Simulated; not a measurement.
# Rh3N3Sn2, r2SCAN: a self-consistent calculation at fixed positions

Program: an electronic-structure code (development build), plane waves with its own PAW datasets. The cell is a crystal's, with a point defect. It was generated, and needn't be a real material.

## Input

Lengths are in Å, energies in eV and positions fractional. Keys for the starting density, mixing and convergence are left out.

```yaml
crystal:
  lattice:
    - [6.861279, -0.26828, 0.060706]
    - [-3.662977, 6.388884, -0.08574]
    - [0.030361, -0.031986, 3.45474]
  atoms:
    - { symbol: Rh, position: [0.00876, 0.018829, 0.517251] }
    - { symbol: "N", position: [0.653801, 0.036043, 0.50337] }
    - { symbol: "N", position: [0.350963, 0.355746, 0.448622] }
    - { symbol: "N", position: [0.979606, 0.56768, 0.523679] }
    - { symbol: Sn, position: [0.272917, 0.038395, 0.97245] }
    - { symbol: Sn, position: [0.021434, 0.30851, 0.040466] }
    - { symbol: Rh, position: [0.348852, 0.674379, 0.032947] }
    - { symbol: Rh, position: [0.634056, 0.322728, 0.94115] }
kpoints:
  mp_grid: { grid: [3, 3, 5], shift: [0.5, 0.0, 0.0] }
magnetization:
  spin_polarized: false
scf:
  occupations: { method: cold, width: 0.1556 }
  lower_state_search: "off"
hamiltonian:
  pseudopotentials: { kind: paw }
  xc: r2scan
basis:
  ecutwfc: 500
```

## Result

- Free energy: -32462.5455 eV per cell, -4057.8182 eV per atom (its zero depends on the PAW datasets)
- Energy extrapolated to zero smearing: -32462.5505 eV per cell
- Valence electrons: 94
- k-points at the start of the run: 23
- Spin: not polarised

Electrons near each atom are the smooth valence density's integral over a sphere (radii in Å: Rh 1.40, N 1.02, Sn 1.40). The spheres may overlap, only waves up to 11 Å⁻¹ are summed, and the values aren't ionic charges.

| Atom | Electrons |
|---|---|
| Rh 1 | 16.35 |
| N 2 | 4.29 |
| N 3 | 4.39 |
| N 4 | 4.28 |
| Sn 5 | 12.64 |
| Sn 6 | 12.25 |
| Rh 7 | 15.84 |
| Rh 8 | 16.08 |

Long-wave Fourier components of the smooth valence density, as its integral over the cell times exp(-iG·r), in electrons:

| h k l | d, Å | Re | Im |
|---|---|---|---|
| 0 1 0 | 6.240 | 6.24 | -18.7 |
| 1 -1 0 | 6.204 | -1.84 | 0.89 |
| 1 0 0 | 5.819 | 5.47 | -14.4 |
| 1 -2 0 | 3.681 | 28.5 | -3.17 |
| 0 0 1 | 3.454 | 17.8 | 1.90 |
| 1 1 0 | 3.441 | 21.2 | -8.68 |
| 2 -1 0 | 3.423 | 19.3 | 2.70 |
| 0 2 0 | 3.120 | 3.41 | -2.15 |
| 2 -2 0 | 3.102 | -13.8 | -5.44 |
| 1 -1 1 | 3.049 | -9.17 | -1.67 |
| 0 1 -1 | 3.044 | -16.3 | -8.73 |
| 0 1 1 | 3.000 | -10.1 | -2.95 |
| 1 -1 -1 | 2.988 | -27.1 | -1.33 |
| 1 0 1 | 2.978 | -20.5 | -11.3 |

This state isn't known to be the ground state.
